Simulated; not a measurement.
# O9BaTa2Bi2, a composed functional: a self-consistent calculation at fixed positions

Program: an electronic-structure code (development build), plane waves with its own PAW datasets. The cell is strained, with displaced atoms. It was generated, and needn't be a real material.

## Input

Lengths are in Å, energies in eV and positions fractional. Keys for the starting density, mixing and convergence are left out.

```yaml
crystal:
  lattice:
    - [0.003457, 3.956708, 0.015348]
    - [3.97213, 0.003457, 0.021759]
    - [1.916898, 1.930075, -12.717953]
  atoms:
    - { symbol: O, position: [0.328422, 0.33993, 0.316226] }
    - { symbol: O, position: [0.664875, 0.649916, 0.68234] }
    - { symbol: Ba, position: [0.990692, 0.017889, 0.998956] }
    - { symbol: Ta, position: [0.415465, 0.390559, 0.175486] }
    - { symbol: Ta, position: [0.57298, 0.570637, 0.825462] }
    - { symbol: O, position: [0.530321, 0.485805, 0.993739] }
    - { symbol: O, position: [0.73406, 0.294424, 0.502465] }
    - { symbol: O, position: [0.25414, 0.75953, 0.496424] }
    - { symbol: O, position: [0.924396, 0.435564, 0.160706] }
    - { symbol: O, position: [0.444144, 0.935223, 0.155165] }
    - { symbol: O, position: [0.078042, 0.590738, 0.839484] }
    - { symbol: O, position: [0.589771, 0.089655, 0.835195] }
    - { symbol: Bi, position: [0.202554, 0.188345, 0.596215] }
    - { symbol: Bi, position: [0.778108, 0.806115, 0.409602] }
kpoints:
  mp_grid: { grid: [5, 5, 2], shift: [0.0, 0.0, 0.0] }
magnetization:
  spin_polarized: false
scf:
  occupations: { method: fermi_dirac }
  lower_state_search: "off"
hamiltonian:
  pseudopotentials: { kind: paw }
  xc:
    exchange: { pbe: { weight: 1.0, kappa: 0.852, mu: 0.2042 } }
    correlation: lda
basis:
  ecutwfc: 420
```

## Result

- Free energy: -56111.1640 eV per cell, -4007.9403 eV per atom (its zero depends on the PAW datasets)
- Energy extrapolated to zero smearing: -56111.1637 eV per cell
- Valence electrons: 120
- k-points at the start of the run: 26
- Spin: not polarised

Electrons near each atom are the smooth valence density's integral over a sphere (radii in Å: O 0.95, Ba 1.40, Ta 1.40, Bi 1.40). The spheres may overlap, only waves up to 11 Å⁻¹ are summed, and the values aren't ionic charges.

| Atom | Electrons |
|---|---|
| O 1 | 5.78 |
| O 2 | 5.75 |
| Ba 3 | 7.47 |
| Ta 4 | 12.09 |
| Ta 5 | 12.08 |
| O 6 | 5.75 |
| O 7 | 5.70 |
| O 8 | 5.71 |
| O 9 | 5.82 |
| O 10 | 5.84 |
| O 11 | 5.83 |
| O 12 | 5.84 |
| Bi 13 | 12.52 |
| Bi 14 | 12.60 |

Long-wave Fourier components of the smooth valence density, as its integral over the cell times exp(-iG·r), in electrons:

| h k l | d, Å | Re | Im |
|---|---|---|---|
| 0 0 1 | 12.736 | -1.26 | 0.83 |
| 0 0 2 | 6.368 | 4.28 | 0.02 |
| 0 0 3 | 4.245 | -23.7 | -0.23 |
| 0 1 0 | 3.931 | -13.7 | -2.61 |
| 0 1 1 | 3.918 | -14.0 | -3.05 |
| 1 0 0 | 3.914 | -15.6 | 1.85 |
| 1 0 1 | 3.905 | -12.4 | 1.38 |
| 0 1 -1 | 3.613 | -3.16 | -1.05 |
| 1 0 -1 | 3.597 | -2.82 | 0.69 |
| 0 1 2 | 3.583 | -4.05 | -0.24 |
| 1 0 2 | 3.576 | -3.37 | 0.87 |
| 0 0 4 | 3.184 | -10.8 | 1.15 |
| 0 1 -2 | 3.149 | 25.0 | 2.44 |
| 1 0 -2 | 3.137 | 23.1 | 2.27 |

This state isn't known to be the ground state.
